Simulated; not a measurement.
# Os2P4, a composed functional: a self-consistent calculation at fixed positions

Program: an electronic-structure code (development build), plane waves with its own PAW datasets. The cell is a slab in vacuum. It was generated, and needn't be a real material.

## Input

Lengths are in Å, energies in eV and positions fractional. Keys for the starting density, mixing and convergence are left out.

```yaml
crystal:
  lattice:
    - [5.266368, 0.0, 0.0]
    - [-0.013392, 6.051626, 0.0]
    - [0.0, 0.0, 18.65988085]
  atoms:
    - { symbol: Os, position: [0.000843, 0.003396, 0.54447726] }
    - { symbol: Os, position: [0.507404, 0.52727, 0.46532234] }
    - { symbol: P, position: [0.167725, 0.378358, 0.53596597] }
    - { symbol: P, position: [0.839972, 0.659849, 0.53314365] }
    - { symbol: P, position: [0.673923, 0.102092, 0.45552274] }
    - { symbol: P, position: [0.330631, 0.908324, 0.46961337] }
kpoints:
  mp_grid: { grid: [4, 3, 1], shift: [0.5, 0.0, 0.0] }
magnetization:
  spin_polarized: false
scf:
  occupations: { method: gaussian, width: 0.0788 }
  lower_state_search: "off"
hamiltonian:
  pseudopotentials: { kind: paw }
  xc:
    exchange: { pbe: { weight: 1.0, kappa: 0.574, mu: 0.1797 } }
    correlation: pbe
efield:
  axis: 3
  dipole_correction: true
basis:
  ecutwfc: 420
```

## Result

- Free energy: -25615.9781 eV per cell, -4269.3297 eV per atom (its zero depends on the PAW datasets)
- Energy extrapolated to zero smearing: -25615.9736 eV per cell
- Valence electrons: 52
- k-points at the start of the run: 6
- Spin: not polarised

Electrons near each atom are the smooth valence density's integral over a sphere (radii in Å: Os 1.40, P 1.39). The spheres may overlap, only waves up to 11 Å⁻¹ are summed, and the values aren't ionic charges.

| Atom | Electrons |
|---|---|
| Os 1 | 14.91 |
| Os 2 | 14.70 |
| P 3 | 4.44 |
| P 4 | 4.74 |
| P 5 | 4.46 |
| P 6 | 4.70 |

Long-wave Fourier components of the smooth valence density, as the integral over the cell of the density times exp(-iG·r), in electrons:

| h k l | d, Å | Re | Im |
|---|---|---|---|
| 0 0 1 | 18.660 | -49.4 | 0.77 |
| 0 0 2 | 9.330 | 42.4 | -1.35 |
| 0 0 3 | 6.220 | -32.5 | 1.60 |
| 0 1 0 | 6.052 | 1.66 | 2.42 |
| 0 1 1 | 5.756 | -1.09 | 1.65 |
| 0 1 -1 | 5.756 | -1.60 | -6.43 |
| 1 0 0 | 5.266 | 0.29 | 0.52 |
| 0 1 2 | 5.077 | -0.01 | -5.36 |
| 0 1 -2 | 5.077 | 1.01 | 9.93 |
| 1 0 1 | 5.068 | 0.43 | 7.33 |
| 1 0 -1 | 5.068 | -0.62 | -8.22 |
| 0 0 4 | 4.665 | 21.7 | -1.49 |
| 1 0 2 | 4.586 | -1.35 | -14.1 |
| 1 0 -2 | 4.586 | 0.46 | 14.6 |

This state isn't known to be the ground state.
